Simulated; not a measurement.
# Pu2N2, r2SCAN: a self-consistent calculation at fixed positions

Program: an electronic-structure code (development build), plane waves with its own PAW datasets. The cell is a known structure type with other elements put in, at an estimated volume. It was generated, and needn't be a real material.

## Input

Lengths are in Å, energies in eV and positions fractional. Keys for the starting density, mixing and convergence are left out.

```yaml
crystal:
  lattice:
    - [5.09239808, 2.54619904, 2.54619904]
    - [2.54619904, 5.09239808, 2.54619904]
    - [2.54619904, 2.54619904, 5.09239808]
  symmetry: { detect: false, time_reversal: true }
  atoms:
    - { symbol: Pu, position: [0.0, 0.0, 0.0], spin: 5.0 }
    - { symbol: Pu, position: [0.5, 0.5, 0.5], spin: -5.0 }
    - { symbol: "N", position: [0.25, 0.25, 0.25] }
    - { symbol: "N", position: [0.75, 0.75, 0.75] }
kpoints:
  mp_grid: { grid: [6, 6, 6], shift: [0.5, 0.5, 0.5] }
magnetization:
  spin_polarized: true
scf:
  occupations: { method: fermi_dirac, width: 0.0462 }
hamiltonian:
  pseudopotentials: { kind: paw }
  xc: r2scan
basis:
  ecutwfc: 500
```

## Result

- Free energy: -30932.7155 eV per cell, -7733.1789 eV per atom (its zero depends on the PAW datasets)
- Energy extrapolated to zero smearing: -30932.7038 eV per cell
- Valence electrons: 42
- k-points at the start of the run: 108
- Spin: collinear
- Total spin moment of the cell: about -9.9 μB

Electrons near each atom are the smooth valence density's integral over a sphere (radii in Å: Pu 1.40, N 1.02). The spheres may overlap, only waves up to 11 Å⁻¹ are summed, and the values aren't ionic charges. The spin moments are the program's own, from other spheres that don't overlap.

| Atom | Electrons | Spin moment, μB |
|---|---|---|
| Pu 1 | 13.23 | -4.41 |
| Pu 2 | 13.25 | -4.45 |
| N 3 | 4.81 | 0.24 |
| N 4 | 4.81 | 0.24 |

Long-wave Fourier components of the smooth valence density, as the integral over the cell of the density times exp(-iG·r), in electrons:

| h k l | d, Å | Re | Im |
|---|---|---|---|
| 0 1 1 | 2.940 | 7.59 | 0.00 |
| 1 0 1 | 2.940 | 7.59 | 0.00 |
| 1 1 0 | 2.940 | 7.59 | 0.00 |
| 2 2 2 | 2.940 | 7.57 | 0.00 |
| 1 1 2 | 2.546 | 17.6 | 0.00 |
| 1 2 1 | 2.546 | 17.6 | 0.00 |
| 2 1 1 | 2.546 | 17.6 | 0.00 |
| 3 3 3 | 1.960 | 0.03 | 0.00 |
| 0 1 -1 | 1.800 | 8.28 | 0.00 |
| 2 3 3 | 1.800 | 8.26 | 0.00 |
| 1 0 -1 | 1.800 | 8.34 | 0.00 |
| 1 -1 0 | 1.800 | 8.28 | 0.00 |
| 3 2 3 | 1.800 | 8.26 | 0.00 |
| 3 3 2 | 1.800 | 8.26 | 0.00 |

This state isn't known to be the ground state. An open f shell has many self-consistent states, and a run often ends in a higher one.
